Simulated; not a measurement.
# CoCsF3, PBEsol with spin-orbit coupling: a self-consistent calculation at fixed positions

Program: an electronic-structure code (development build), plane waves with its own PAW datasets. The cell is a known structure type with other elements put in, then strained and with its atoms displaced. It was generated, and needn't be a real material.

## Input

Lengths are in Å, energies in eV and positions fractional. Keys for the starting density, mixing and convergence are left out.

```yaml
crystal:
  lattice:
    - [4.384747, -0.007915, -0.008135]
    - [-0.007915, 4.385375, 0.038831]
    - [-0.008135, 0.038831, 4.402996]
  atoms:
    - { symbol: Co, position: [0.507281, 0.495023, 0.501692], spin: 3, spin_axis: [-0.00185, 0.00882, 0.99996] }
    - { symbol: Cs, position: [0.987339, 0.000269, 0.99924] }
    - { symbol: F, position: [0.498221, 0.501203, 0.992259] }
    - { symbol: F, position: [0.992759, 0.498176, 0.487345] }
    - { symbol: F, position: [0.498087, 0.990433, 0.502676] }
kpoints:
  mp_grid: { grid: [4, 4, 4], shift: [0.5, 0.0, 0.5] }
magnetization:
  noncollinear: true
  spin_orbit: true
scf:
  occupations: { method: cold, width: 0.0773 }
hamiltonian:
  pseudopotentials: { kind: paw_fr }
  xc: pbesol
basis:
  ecutwfc: 420
```

## Result

- Free energy: -13086.1843 eV per cell, -2617.2369 eV per atom (its zero depends on the PAW datasets)
- Energy extrapolated to zero smearing: -13086.1858 eV per cell
- Valence electrons: 47
- k-points at the start of the run: 64
- Spin: spinor wavefunctions
- Total spin moment of the cell: about (-2.6, 1.1, 1.0) μB

Electrons near each atom are the smooth valence density's integral over a sphere (radii in Å: Co 1.39, Cs 1.40, F 0.96). The spheres may overlap, only waves up to 11 Å⁻¹ are summed, and the values aren't ionic charges. The spin moments are the program's own, under a smooth weight round each atom that overlaps its neighbours', so an atom can show some of a neighbour's spin and they needn't add up to the total.

| Atom | Electrons | Spin moment (x, y, z), μB |
|---|---|---|
| Co 1 | 15.84 | -2.29, 0.92, 0.84 |
| Cs 2 | 6.73 | 0.00, 0.00, 0.00 |
| F 3 | 6.66 | -0.13, 0.05, 0.05 |
| F 4 | 6.66 | -0.14, 0.06, 0.05 |
| F 5 | 6.66 | -0.14, 0.06, 0.05 |

Long-wave Fourier components of the smooth valence density, as its integral over the cell times exp(-iG·r), in electrons:

| h k l | d, Å | Re | Im |
|---|---|---|---|
| 0 0 1 | 4.402 | -15.3 | 0.09 |
| 0 1 0 | 4.385 | -15.3 | -0.10 |
| 1 0 0 | 4.385 | -15.3 | 1.21 |
| 0 1 1 | 3.135 | 10.3 | 0.30 |
| 1 0 -1 | 3.112 | 10.2 | 0.36 |
| 1 -1 0 | 3.106 | 10.1 | -0.53 |
| 1 0 1 | 3.101 | 10.2 | -1.51 |
| 1 1 0 | 3.095 | 10.2 | -0.65 |
| 0 1 -1 | 3.080 | 10.1 | 0.01 |
| 1 -1 -1 | 2.556 | 5.52 | 0.38 |
| 1 1 1 | 2.544 | 5.37 | 1.66 |
| 1 1 -1 | 2.520 | 5.32 | 0.29 |
| 1 -1 1 | 2.520 | 5.34 | 1.73 |
| 0 0 2 | 2.201 | 24.5 | 0.76 |

This state isn't known to be the ground state.
